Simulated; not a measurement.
# Fe2O4H2, r2SCAN: a self-consistent calculation at fixed positions

Program: an electronic-structure code (development build), plane waves with its own PAW datasets. The cell matches entry 1011026 of the Crystallography Open Database, at 1.002 times its volume per atom.

## Input

Lengths are in Å, energies in eV and positions fractional. Keys for the starting density, mixing and convergence are left out.

```yaml
crystal:
  lattice:
    - [-3.87284578, 0.0, 0.0]
    - [0.0, -6.25959957, 1.53112508]
    - [0.0, 6.25959957, 1.53112508]
  atoms:
    - { symbol: Fe, position: [0.75, 0.322, 0.678] }
    - { symbol: Fe, position: [0.25, 0.678, 0.322] }
    - { symbol: O, position: [0.75, 0.718, 0.282] }
    - { symbol: O, position: [0.25, 0.282, 0.718] }
    - { symbol: O, position: [0.75, 0.925, 0.075] }
    - { symbol: O, position: [0.25, 0.075, 0.925] }
    - { symbol: H, position: [0.0, 0.0, 0.0] }
    - { symbol: H, position: [0.5, 0.0, 0.0] }
kpoints:
  mp_grid: { grid: [5, 6, 6], shift: [0.5, 0.0, 0.0] }
magnetization:
  spin_polarized: false
scf:
  occupations: { method: fermi_dirac }
  lower_state_search: "off"
hamiltonian:
  pseudopotentials: { kind: paw }
  xc: r2scan
basis:
  ecutwfc: 500
```

## Result

- Free energy: -11274.8096 eV per cell, -1409.3512 eV per atom (its zero depends on the PAW datasets)
- Energy extrapolated to zero smearing: -11274.6511 eV per cell
- Valence electrons: 58
- k-points at the start of the run: 39
- Spin: not polarised

Electrons near each atom are the smooth valence density's integral over a sphere (radii in Å: Fe 1.40, O 0.95, H 0.66). The spheres may overlap, only waves up to 11 Å⁻¹ are summed, and the values aren't ionic charges.

| Atom | Electrons |
|---|---|
| Fe 1 | 16.12 |
| Fe 2 | 16.12 |
| O 3 | 5.68 |
| O 4 | 5.68 |
| O 5 | 5.69 |
| O 6 | 5.69 |
| H 7 | 0.60 |
| H 8 | 0.60 |

Long-wave Fourier components of the smooth valence density, as its integral over the cell times exp(-iG·r), in electrons:

| h k l | d, Å | Re | Im |
|---|---|---|---|
| 0 1 -1 | 6.260 | -20.0 | 0.00 |
| 1 1 -1 | 3.293 | -22.6 | 0.00 |
| 1 -1 1 | 3.293 | 22.6 | 0.00 |
| 0 2 -2 | 3.130 | -0.91 | 0.00 |
| 0 0 1 | 2.975 | -2.69 | 0.00 |
| 0 1 0 | 2.975 | -2.69 | 0.00 |
| 0 1 -2 | 2.469 | 25.9 | 0.00 |
| 0 2 -1 | 2.469 | 25.9 | 0.00 |
| 1 2 -2 | 2.434 | 6.61 | 0.00 |
| 1 -2 2 | 2.434 | -6.61 | 0.00 |
| 1 0 1 | 2.359 | -6.94 | 0.00 |
| 1 0 -1 | 2.359 | 6.94 | 0.00 |
| 1 1 0 | 2.359 | 6.94 | 0.00 |
| 1 -1 0 | 2.359 | -6.94 | 0.00 |

This state isn't known to be the ground state.
